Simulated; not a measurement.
# PdMn3N, a composed functional: a self-consistent calculation at fixed positions

Program: an electronic-structure code (development build), plane waves with its own PAW datasets. The cell matches entry 1009045 of the Crystallography Open Database, at 1.024 times its volume per atom.

## Input

Lengths are in Å, energies in eV and positions fractional. Keys for the starting density, mixing and convergence are left out.

```yaml
crystal:
  lattice:
    - [4.01006144, 0.0, 0.0]
    - [0.0, 4.01006144, 0.0]
    - [0.0, 0.0, 4.01006144]
  atoms:
    - { symbol: Pd, position: [0.0, 0.0, 0.0], spin: 1.0 }
    - { symbol: Mn, position: [0.0, 0.5, 0.5], spin: 4.5 }
    - { symbol: Mn, position: [0.5, 0.0, 0.5], spin: 4.5 }
    - { symbol: Mn, position: [0.5, 0.5, 0.0], spin: 4.5 }
    - { symbol: "N", position: [0.5, 0.5, 0.5] }
kpoints:
  mp_grid: { grid: [3, 3, 3], shift: [0, 0, 0] }
magnetization:
  spin_polarized: true
scf:
  occupations: { method: cold, width: 0.2727 }
hamiltonian:
  pseudopotentials: { kind: paw }
  xc: { exchange: pbe, correlation: pbe, exx: { coeff: 0.071 } }
basis:
  ecutwfc: 420
```

## Result

The hybrid ran on the mesh above. Its free energy and density were then corrected to a 5×5×5 mesh, by adding the change that a PBE run showed between the two meshes.

- Free energy: -19054.6402 eV per cell, -3810.9280 eV per atom (its zero depends on the PAW datasets)
- Valence electrons: 68
- Spin: collinear
- Total spin moment of the cell: about 3.9 μB

Electrons near each atom are the smooth valence density's integral over a sphere (radii in Å: Pd 1.40, Mn 1.40, N 1.02). The spheres may overlap, only waves up to 11 Å⁻¹ are summed, and the values aren't ionic charges. The spin moments are the program's own, from other spheres that don't overlap.

| Atom | Electrons | Spin moment, μB |
|---|---|---|
| Pd 1 | 17.34 | 0.14 |
| Mn 2 | 14.59 | -3.10 |
| Mn 3 | 14.60 | 3.29 |
| Mn 4 | 14.60 | 3.29 |
| N 5 | 5.10 | -0.02 |

Long-wave Fourier components of the smooth valence density, as its integral over the cell times exp(-iG·r), in electrons:

| h k l | d, Å | Re | Im |
|---|---|---|---|
| 0 0 1 | 4.010 | -1.91 | 0.00 |
| 0 1 0 | 4.010 | -1.92 | 0.00 |
| 1 0 0 | 4.010 | -1.97 | 0.00 |
| 0 1 1 | 2.836 | 4.35 | 0.00 |
| 0 1 -1 | 2.836 | 4.35 | 0.00 |
| 1 0 1 | 2.836 | 4.35 | 0.00 |
| 1 0 -1 | 2.836 | 4.35 | 0.00 |
| 1 1 0 | 2.836 | 4.35 | 0.00 |
| 1 -1 0 | 2.836 | 4.35 | 0.00 |
| 1 1 1 | 2.315 | 32.1 | 0.00 |
| 1 1 -1 | 2.315 | 32.1 | 0.00 |
| 1 -1 1 | 2.315 | 32.1 | 0.00 |
| 1 -1 -1 | 2.315 | 32.1 | 0.00 |
| 0 0 2 | 2.005 | 32.1 | 0.00 |

This state isn't known to be the ground state.
